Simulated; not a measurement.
# B2I6, r2SCAN: a self-consistent calculation at fixed positions

Program: an electronic-structure code (development build), plane waves with its own PAW datasets. The cell is strained, with displaced atoms. It was generated, and needn't be a real material.

## Input

Lengths are in Å, energies in eV and positions fractional. Keys for the starting density, mixing and convergence are left out.

```yaml
crystal:
  lattice:
    - [6.887947, 0.049784, -0.070744]
    - [-3.400859, 6.024684, 0.063179]
    - [-0.074521, 0.033824, 7.366228]
  atoms:
    - { symbol: B, position: [0.339547, 0.663998, 0.246771] }
    - { symbol: B, position: [0.661553, 0.33166, 0.749727] }
    - { symbol: I, position: [0.031598, 0.350139, 0.242836] }
    - { symbol: I, position: [0.676783, 0.037527, 0.747093] }
    - { symbol: I, position: [0.646734, 0.684409, 0.247596] }
    - { symbol: I, position: [0.972205, 0.647834, 0.74913] }
    - { symbol: I, position: [0.311131, 0.957426, 0.250182] }
    - { symbol: I, position: [0.35833, 0.316377, 0.752097] }
kpoints:
  mp_grid: { grid: [3, 3, 3], shift: [0.0, 0.5, 0.0] }
magnetization:
  spin_polarized: false
scf:
  occupations: { method: fermi_dirac, width: 0.0231 }
  lower_state_search: "off"
hamiltonian:
  pseudopotentials: { kind: paw }
  xc: r2scan
basis:
  ecutwfc: 500
```

## Result

- Free energy: -45481.8552 eV per cell, -5685.2319 eV per atom (its zero depends on the PAW datasets)
- Energy extrapolated to zero smearing: -45481.8552 eV per cell
- Valence electrons: 108
- k-points at the start of the run: 14
- Spin: not polarised

Electrons near each atom are the smooth valence density's integral over a sphere (radii in Å: B 1.15, I 1.40). The spheres may overlap, only waves up to 11 Å⁻¹ are summed, and the values aren't ionic charges.

| Atom | Electrons |
|---|---|
| B 1 | 2.82 |
| B 2 | 2.87 |
| I 3 | 15.12 |
| I 4 | 15.17 |
| I 5 | 15.19 |
| I 6 | 15.11 |
| I 7 | 15.15 |
| I 8 | 15.20 |

Long-wave Fourier components of the smooth valence density, as its integral over the cell times exp(-iG·r), in electrons:

| h k l | d, Å | Re | Im |
|---|---|---|---|
| 0 0 1 | 7.365 | 0.79 | 0.02 |
| 0 1 0 | 6.049 | -3.20 | 0.34 |
| 1 0 0 | 6.022 | -3.72 | -0.51 |
| 1 -1 0 | 5.948 | -4.83 | -0.53 |
| 0 1 1 | 4.696 | 12.4 | -0.49 |
| 1 0 -1 | 4.693 | 12.2 | 0.81 |
| 1 -1 -1 | 4.679 | -13.1 | 1.53 |
| 0 1 -1 | 4.653 | -13.8 | -0.37 |
| 1 0 1 | 4.632 | -11.3 | -1.51 |
| 1 -1 1 | 4.578 | 13.5 | -0.57 |
| 0 0 2 | 3.682 | -73.7 | -1.70 |
| 1 1 0 | 3.502 | -28.2 | 0.13 |
| 1 -2 0 | 3.458 | -29.2 | 0.09 |
| 2 -1 0 | 3.443 | -30.9 | 0.04 |

This state isn't known to be the ground state.
